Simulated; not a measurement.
# O2AuNa2, r2SCAN: a self-consistent calculation at fixed positions

Program: an electronic-structure code (development build), plane waves with its own PAW datasets. The system is an isolated atom, molecule or cluster in a periodic box.

## Input

Lengths are in Å, energies in eV and positions fractional. Keys for the starting density, mixing and convergence are left out.

```yaml
crystal:
  lattice:
    - [12.062775, 0.0, 0.0]
    - [0.0, 11.981164, 0.0]
    - [0.0, 0.0, 11.530868]
  atoms:
    - { symbol: O, position: [0.439793977, 0.409144114, 0.406474279] }
    - { symbol: Au, position: [0.388550853, 0.418986938, 0.557077427] }
    - { symbol: Na, position: [0.611449147, 0.391197505, 0.502815779] }
    - { symbol: O, position: [0.481264651, 0.530994357, 0.593525721] }
    - { symbol: Na, position: [0.393092345, 0.608802495, 0.411288377] }
kpoints:
  mp_grid: { grid: [1, 1, 1], shift: [0.0, 0.0, 0.0] }
magnetization:
  spin_polarized: false
scf:
  occupations: { method: fermi_dirac }
  lower_state_search: "off"
hamiltonian:
  pseudopotentials: { kind: paw }
  xc: r2scan
basis:
  ecutwfc: 500
```

## Result

- Free energy: -17270.8600 eV per cell, -3454.1720 eV per atom (its zero depends on the PAW datasets)
- Energy extrapolated to zero smearing: -17270.7572 eV per cell
- Valence electrons: 49
- k-points at the start of the run: 1
- Spin: not polarised

Electrons near each atom are the smooth valence density's integral over a sphere (radii in Å: O 0.95, Au 1.40, Na 1.40). The spheres may overlap, only waves up to 11 Å⁻¹ are summed, and the values aren't ionic charges.

| Atom | Electrons |
|---|---|
| O 1 | 5.63 |
| Au 2 | 18.44 |
| Na 3 | 8.20 |
| O 4 | 5.66 |
| Na 5 | 8.17 |

Long-wave Fourier components of the smooth valence density, as its integral over the cell times exp(-iG·r), in electrons:

| h k l | d, Å | Re | Im |
|---|---|---|---|
| 1 0 0 | 12.063 | -39.2 | -14.8 |
| 0 1 0 | 11.981 | -40.5 | -11.2 |
| 0 0 1 | 11.531 | -42.9 | 2.26 |
| 1 1 0 | 8.501 | 32.3 | 21.0 |
| 1 -1 0 | 8.501 | 32.9 | 4.04 |
| 1 0 1 | 8.335 | 34.6 | 10.6 |
| 1 0 -1 | 8.335 | 33.8 | 14.0 |
| 0 1 1 | 8.308 | 38.7 | 7.93 |
| 0 1 -1 | 8.308 | 32.3 | 13.3 |
| 1 1 1 | 6.842 | -30.9 | -19.0 |
| 1 1 -1 | 6.842 | -25.7 | -18.0 |
| 1 -1 1 | 6.842 | -27.2 | 2.43 |
| 1 -1 -1 | 6.842 | -29.8 | -7.28 |
| 2 0 0 | 6.031 | 16.2 | 21.7 |

This state isn't known to be the ground state.
